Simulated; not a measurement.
# PLiS4Zn, PBE: a self-consistent calculation at fixed positions

Program: an electronic-structure code (development build), plane waves with its own PAW datasets. The cell is strained, with displaced atoms. It was generated, and needn't be a real material.

## Input

Lengths are in Å, energies in eV and positions fractional. Keys for the starting density, mixing and convergence are left out.

```yaml
crystal:
  lattice:
    - [0.002085, 5.87536, 0.004598]
    - [5.846075, 0.002085, -0.003211]
    - [2.926574, 2.935151, -4.562107]
  atoms:
    - { symbol: P, position: [0.746999, 0.255301, 0.482047] }
    - { symbol: Li, position: [0.498896, 0.472489, 0.026619] }
    - { symbol: S, position: [0.455909, 0.931207, 0.732348] }
    - { symbol: S, position: [0.040407, 0.136933, 0.294459] }
    - { symbol: S, position: [0.888569, 0.344959, 0.713506] }
    - { symbol: S, position: [0.627044, 0.552534, 0.326746] }
    - { symbol: Zn, position: [0.022313, 0.990144, 0.999995] }
kpoints:
  mp_grid: { grid: [4, 4, 4], shift: [0.0, 0.5, 0.0] }
magnetization:
  spin_polarized: false
scf:
  occupations: { method: fermi_dirac }
  lower_state_search: "off"
hamiltonian:
  pseudopotentials: { kind: paw }
  xc: pbe
basis:
  ecutwfc: 420
```

## Result

- Free energy: -7890.9774 eV per cell, -1127.2825 eV per atom (its zero depends on the PAW datasets)
- Energy extrapolated to zero smearing: -7890.9774 eV per cell
- Valence electrons: 44
- k-points at the start of the run: 32
- Spin: not polarised

Electrons near each atom are the smooth valence density's integral over a sphere (radii in Å: P 1.39, Li 1.40, S 1.32, Zn 1.40). The spheres may overlap, only waves up to 11 Å⁻¹ are summed, and the values aren't ionic charges.

| Atom | Electrons |
|---|---|
| P 1 | 6.23 |
| Li 2 | 2.62 |
| S 3 | 5.66 |
| S 4 | 5.65 |
| S 5 | 5.35 |
| S 6 | 5.65 |
| Zn 7 | 11.14 |

Long-wave Fourier components of the smooth valence density, as the integral over the cell of the density times exp(-iG·r), in electrons:

| h k l | d, Å | Re | Im |
|---|---|---|---|
| 1 0 0 | 4.944 | 8.08 | 5.58 |
| 1 0 1 | 4.936 | 8.31 | -8.24 |
| 0 1 1 | 4.925 | 8.66 | 7.23 |
| 0 1 0 | 4.920 | 8.01 | -6.80 |
| 0 0 1 | 4.563 | 4.51 | -0.11 |
| 1 1 1 | 4.146 | 7.87 | -2.95 |
| 1 -1 0 | 4.143 | 7.86 | -0.29 |
| 1 -1 -1 | 3.070 | 11.8 | 7.72 |
| 1 1 0 | 3.069 | 12.6 | -9.75 |
| 1 1 2 | 3.068 | 13.8 | 9.04 |
| 1 -1 1 | 3.064 | 10.2 | -11.6 |
| 2 0 1 | 2.938 | 3.26 | -1.02 |
| 0 2 1 | 2.923 | 2.88 | 1.40 |
| 1 0 -1 | 2.703 | 5.85 | -2.16 |

This state isn't known to be the ground state.
